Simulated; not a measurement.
# Bi3MoPCu, r2SCAN: a self-consistent calculation at fixed positions

Program: an electronic-structure code (development build), plane waves with its own PAW datasets. The cell is a crystal's, with a point defect. It was generated, and needn't be a real material.

## Input

Lengths are in Å, energies in eV and positions fractional. Keys for the starting density, mixing and convergence are left out.

```yaml
crystal:
  lattice:
    - [3.897583, -0.002375, -0.058164]
    - [-0.002375, 3.942201, 0.042251]
    - [-0.128141, 0.093083, 8.571376]
  atoms:
    - { symbol: Bi, position: [0.991605, 0.52078, 0.366013] }
    - { symbol: Bi, position: [0.519618, 0.023947, 0.619314] }
    - { symbol: Mo, position: [0.008105, 0.488702, 0.724965] }
    - { symbol: P, position: [0.475145, 0.994187, 0.241532] }
    - { symbol: Bi, position: [0.514642, 0.534368, 0.016876] }
    - { symbol: Cu, position: [0.959147, 0.026858, 0.004861] }
kpoints:
  mp_grid: { grid: [5, 5, 2], shift: [0.5, 0.0, 0.5] }
magnetization:
  spin_polarized: false
scf:
  occupations: { method: fermi_dirac }
  lower_state_search: "off"
hamiltonian:
  pseudopotentials: { kind: paw }
  xc: r2scan
total_charge: -2
basis:
  ecutwfc: 500
```

## Result

- Free energy: -49559.5950 eV per cell, -8259.9325 eV per atom (its zero depends on the PAW datasets)
- Energy extrapolated to zero smearing: -49559.5305 eV per cell
- Valence electrons: 85
- k-points at the start of the run: 25
- Spin: not polarised

Electrons near each atom are the smooth valence density's integral over a sphere (radii in Å: Bi 1.40, Mo 1.40, P 1.39, Cu 1.40). The spheres may overlap, only waves up to 11 Å⁻¹ are summed, and the values aren't ionic charges.

| Atom | Electrons |
|---|---|
| Bi 1 | 13.03 |
| Bi 2 | 13.13 |
| Mo 3 | 12.66 |
| P 4 | 4.61 |
| Bi 5 | 13.16 |
| Cu 6 | 18.66 |

Long-wave Fourier components of the smooth valence density, as its integral over the cell times exp(-iG·r), in electrons:

| h k l | d, Å | Re | Im |
|---|---|---|---|
| 0 0 1 | 8.567 | 11.0 | 5.48 |
| 0 0 2 | 4.284 | 13.6 | -6.79 |
| 0 1 0 | 3.942 | -0.86 | -1.39 |
| 1 0 0 | 3.896 | 12.6 | 5.85 |
| 0 1 1 | 3.610 | 10.1 | 1.97 |
| 1 0 -1 | 3.587 | 5.05 | 5.03 |
| 0 1 -1 | 3.552 | 4.62 | -2.61 |
| 1 0 1 | 3.507 | 4.87 | 2.39 |
| 0 1 2 | 2.932 | 11.6 | -12.8 |
| 1 0 -2 | 2.926 | -1.22 | -8.81 |
| 0 1 -2 | 2.870 | 15.7 | 11.5 |
| 0 0 3 | 2.856 | 35.2 | -6.93 |
| 1 0 2 | 2.840 | 0.53 | 18.2 |
| 1 -1 0 | 2.772 | -2.85 | 5.90 |

This state isn't known to be the ground state.
